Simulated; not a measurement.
# Hf7O16, r2SCAN: a self-consistent calculation at fixed positions

Program: an electronic-structure code (development build), plane waves with its own PAW datasets. The cell is a crystal's, with a point defect. It was generated, and needn't be a real material.

## Input

Lengths are in Å, energies in eV and positions fractional. Keys for the starting density, mixing and convergence are left out.

```yaml
crystal:
  lattice:
    - [0.0, 5.12593245, 5.12593245]
    - [5.12593245, 0.0, 5.12593245]
    - [5.12593245, 5.12593245, 0.0]
  atoms:
    - { symbol: Hf, position: [0.0, 0.0, 0.5] }
    - { symbol: Hf, position: [0.0, 0.5, 0.0] }
    - { symbol: Hf, position: [0.0, 0.5, 0.5] }
    - { symbol: Hf, position: [0.5, 0.0, 0.0] }
    - { symbol: Hf, position: [0.5, 0.0, 0.5] }
    - { symbol: Hf, position: [0.5, 0.5, 0.0] }
    - { symbol: Hf, position: [0.5, 0.5, 0.5] }
    - { symbol: O, position: [0.125, 0.125, 0.125], spin: 0.5 }
    - { symbol: O, position: [0.125, 0.125, 0.625], spin: 0.5 }
    - { symbol: O, position: [0.125, 0.625, 0.125], spin: 0.5 }
    - { symbol: O, position: [0.125, 0.625, 0.625] }
    - { symbol: O, position: [0.625, 0.125, 0.125], spin: 0.5 }
    - { symbol: O, position: [0.625, 0.125, 0.625] }
    - { symbol: O, position: [0.625, 0.625, 0.125] }
    - { symbol: O, position: [0.625, 0.625, 0.625] }
    - { symbol: O, position: [0.375, 0.375, 0.375] }
    - { symbol: O, position: [0.375, 0.375, 0.875] }
    - { symbol: O, position: [0.375, 0.875, 0.375] }
    - { symbol: O, position: [0.375, 0.875, 0.875], spin: 0.5 }
    - { symbol: O, position: [0.875, 0.375, 0.375] }
    - { symbol: O, position: [0.875, 0.375, 0.875], spin: 0.5 }
    - { symbol: O, position: [0.875, 0.875, 0.375], spin: 0.5 }
    - { symbol: O, position: [0.875, 0.875, 0.875], spin: 0.5 }
kpoints:
  mp_grid: { grid: [3, 3, 3], shift: [0.0, 0.0, 0.0] }
magnetization:
  spin_polarized: true
scf:
  occupations: { method: fermi_dirac }
hamiltonian:
  pseudopotentials: { kind: paw }
  xc: r2scan
basis:
  ecutwfc: 500
```

## Result

- Free energy: -119258.2246 eV per cell, -5185.1402 eV per atom (its zero depends on the PAW datasets)
- Energy extrapolated to zero smearing: -119258.1196 eV per cell
- Valence electrons: 278
- k-points at the start of the run: 4
- Spin: collinear

Electrons near each atom are the smooth valence density's integral over a sphere (radii in Å: Hf 1.40, O 0.95). The spheres may overlap, only waves up to 11 Å⁻¹ are summed, and the values aren't ionic charges. The spin moments are the program's own, from other spheres that don't overlap.

| Atom | Electrons | Spin moment, μB |
|---|---|---|
| Hf 1 | 23.98 | -0.02 |
| Hf 2 | 23.98 | -0.02 |
| Hf 3 | 23.98 | -0.02 |
| Hf 4 | 23.98 | -0.02 |
| Hf 5 | 23.98 | -0.02 |
| Hf 6 | 23.98 | -0.02 |
| Hf 7 | 23.97 | 0.01 |
| O 8 | 5.64 | 0.44 |
| O 9 | 5.64 | 0.44 |
| O 10 | 5.64 | 0.44 |
| O 11 | 5.81 | 0.07 |
| O 12 | 5.64 | 0.44 |
| O 13 | 5.81 | 0.07 |
| O 14 | 5.81 | 0.07 |
| O 15 | 5.81 | 0.07 |
| O 16 | 5.81 | 0.07 |
| O 17 | 5.81 | 0.07 |
| O 18 | 5.81 | 0.07 |
| O 19 | 5.64 | 0.44 |
| O 20 | 5.81 | 0.07 |
| O 21 | 5.64 | 0.44 |
| O 22 | 5.64 | 0.44 |
| O 23 | 5.64 | 0.44 |

Long-wave Fourier components of the smooth valence density, as its integral over the cell times exp(-iG·r), in electrons:

| h k l | d, Å | Re | Im |
|---|---|---|---|
| 0 0 1 | 5.919 | -22.7 | 0.00 |
| 0 1 0 | 5.919 | -22.7 | 0.00 |
| 1 0 0 | 5.919 | -22.7 | 0.00 |
| 1 1 1 | 5.919 | -22.7 | 0.00 |
| 0 1 1 | 5.126 | -21.8 | 0.00 |
| 1 0 1 | 5.126 | -21.8 | 0.00 |
| 1 1 0 | 5.126 | -21.8 | 0.00 |
| 0 1 -1 | 3.625 | -19.2 | 0.00 |
| 1 0 -1 | 3.625 | -19.2 | 0.00 |
| 1 1 2 | 3.625 | -19.2 | 0.00 |
| 1 2 1 | 3.625 | -19.2 | 0.00 |
| 1 -1 0 | 3.625 | -19.2 | 0.00 |
| 2 1 1 | 3.625 | -19.2 | 0.00 |
| 0 1 2 | 3.091 | -17.4 | 0.00 |

This state isn't known to be the ground state.
